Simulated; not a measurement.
# Cs2S6Y2Zn2, PBE: a self-consistent calculation at fixed positions

Program: an electronic-structure code (development build), plane waves with its own PAW datasets. The cell is a known structure type with other elements put in, then strained and with its atoms displaced. It was generated, and needn't be a real material.

## Input

Lengths are in Å, energies in eV and positions fractional. Keys for the starting density, mixing and convergence are left out.

```yaml
crystal:
  lattice:
    - [3.854629, -0.041111, -0.022024]
    - [2.005818, -7.774544, 0.058389]
    - [0.058123, 0.095917, -10.338919]
  atoms:
    - { symbol: Cs, position: [0.679814, 0.527957, 0.730009] }
    - { symbol: Cs, position: [0.283791, 0.47532, 0.247363] }
    - { symbol: S, position: [0.374299, 0.271974, 0.954902] }
    - { symbol: S, position: [0.739669, 0.775727, 0.428381] }
    - { symbol: S, position: [0.52366, 0.800274, 0.096351] }
    - { symbol: S, position: [0.331016, 0.238936, 0.538292] }
    - { symbol: "Y", position: [0.974681, 0.989444, 0.003523] }
    - { symbol: "Y", position: [0.993222, 0.009213, 0.480043] }
    - { symbol: S, position: [0.988313, 0.937124, 0.727689] }
    - { symbol: S, position: [0.014197, 0.08663, 0.223617] }
    - { symbol: Zn, position: [0.481502, 0.086726, 0.741153] }
    - { symbol: Zn, position: [0.563661, 0.902915, 0.261903] }
kpoints:
  mp_grid: { grid: [5, 3, 2], shift: [0.5, 0.0, 0.0] }
magnetization:
  spin_polarized: false
scf:
  occupations: { method: fermi_dirac }
  lower_state_search: "off"
hamiltonian:
  pseudopotentials: { kind: paw }
  xc: pbe
basis:
  ecutwfc: 420
```

## Result

- Free energy: -31102.9645 eV per cell, -2591.9137 eV per atom (its zero depends on the PAW datasets)
- Energy extrapolated to zero smearing: -31102.9645 eV per cell
- Valence electrons: 100
- k-points at the start of the run: 16
- Spin: not polarised

Electrons near each atom are the smooth valence density's integral over a sphere (radii in Å: Cs 1.40, S 1.32, Y 1.40, Zn 1.40). The spheres may overlap, only waves up to 11 Å⁻¹ are summed, and the values aren't ionic charges.

| Atom | Electrons |
|---|---|
| Cs 1 | 6.70 |
| Cs 2 | 6.72 |
| S 3 | 5.23 |
| S 4 | 5.65 |
| S 5 | 5.82 |
| S 6 | 5.40 |
| Y 7 | 9.00 |
| Y 8 | 9.08 |
| S 9 | 5.65 |
| S 10 | 5.56 |
| Zn 11 | 11.61 |
| Zn 12 | 12.37 |

Long-wave Fourier components of the smooth valence density, as its integral over the cell times exp(-iG·r), in electrons:

| h k l | d, Å | Re | Im |
|---|---|---|---|
| 0 0 1 | 10.337 | -2.63 | -4.30 |
| 0 1 0 | 7.752 | 34.8 | -0.32 |
| 0 1 -1 | 6.257 | -13.5 | 1.43 |
| 0 1 1 | 6.148 | 11.7 | -2.30 |
| 0 0 2 | 5.169 | -12.3 | -2.81 |
| 0 1 -2 | 4.337 | 1.97 | -3.06 |
| 0 1 2 | 4.264 | 0.83 | -3.48 |
| 0 2 0 | 3.876 | 19.7 | 3.71 |
| 1 1 0 | 3.759 | -7.95 | 4.50 |
| 1 0 0 | 3.722 | -8.55 | 2.00 |
| 0 2 -1 | 3.651 | -15.5 | 0.60 |
| 0 2 1 | 3.607 | 15.1 | 4.96 |
| 1 1 1 | 3.540 | -0.36 | 1.53 |
| 1 1 -1 | 3.525 | 7.80 | -2.11 |

This state isn't known to be the ground state.
